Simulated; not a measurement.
# Hf4Pt2, revPBE: a self-consistent calculation at fixed positions

Program: an electronic-structure code (development build), plane waves with its own PAW datasets. The cell is disordered. It was generated, and needn't be a real material.

## Input

Lengths are in Å, energies in eV and positions fractional. Keys for the starting density, mixing and convergence are left out.

```yaml
crystal:
  lattice:
    - [4.731873, 0.303092, -1.452722]
    - [-0.779797, 4.224581, 0.861635]
    - [0.111952, -0.197368, 5.873758]
  atoms:
    - { symbol: Hf, position: [0.385824, 0.829047, 0.541098] }
    - { symbol: Hf, position: [0.215025, 0.285265, 0.820897] }
    - { symbol: Hf, position: [0.872797, 0.436196, 0.364882] }
    - { symbol: Hf, position: [0.873001, 0.771002, 0.934665] }
    - { symbol: Pt, position: [0.347989, 0.550477, 0.189314] }
    - { symbol: Pt, position: [0.676523, 0.291283, 0.73195] }
kpoints:
  mp_grid: { grid: [4, 4, 3], shift: [0.0, 0.5, 0.5] }
magnetization:
  spin_polarized: false
scf:
  occupations: { method: fermi_dirac }
  lower_state_search: "off"
hamiltonian:
  pseudopotentials: { kind: paw }
  xc: revpbe
basis:
  ecutwfc: 420
```

## Result

- Free energy: -87984.3897 eV per cell, -14664.0649 eV per atom (its zero depends on the PAW datasets)
- Energy extrapolated to zero smearing: -87984.2969 eV per cell
- Valence electrons: 140
- k-points at the start of the run: 24
- Spin: not polarised

Electrons near each atom are the smooth valence density's integral over a sphere (radii in Å: Hf 1.40, Pt 1.40). The spheres may overlap, only waves up to 11 Å⁻¹ are summed, and the values aren't ionic charges.

| Atom | Electrons |
|---|---|
| Hf 1 | 24.31 |
| Hf 2 | 24.57 |
| Hf 3 | 24.27 |
| Hf 4 | 24.41 |
| Pt 5 | 17.32 |
| Pt 6 | 17.68 |

Long-wave Fourier components of the smooth valence density, as its integral over the cell times exp(-iG·r), in electrons:

| h k l | d, Å | Re | Im |
|---|---|---|---|
| 0 0 1 | 5.608 | -2.36 | 19.4 |
| 1 0 0 | 4.725 | 3.85 | -3.30 |
| 0 1 0 | 4.287 | -28.0 | 1.53 |
| 1 0 -1 | 4.180 | 14.1 | 6.37 |
| 0 1 1 | 3.623 | 14.5 | 21.7 |
| 1 -1 0 | 3.404 | -8.36 | -0.30 |
| 1 -1 -1 | 3.358 | 43.0 | -20.6 |
| 1 0 1 | 3.228 | 20.9 | -0.64 |
| 0 1 -1 | 3.224 | -14.5 | -18.7 |
| 1 1 0 | 2.987 | -11.3 | -10.7 |
| 0 0 2 | 2.804 | -4.11 | 23.9 |
| 1 0 -2 | 2.739 | 18.5 | -29.0 |
| 1 1 -1 | 2.726 | -4.92 | 50.0 |
| 1 -1 1 | 2.604 | 49.2 | 12.4 |

This state isn't known to be the ground state.
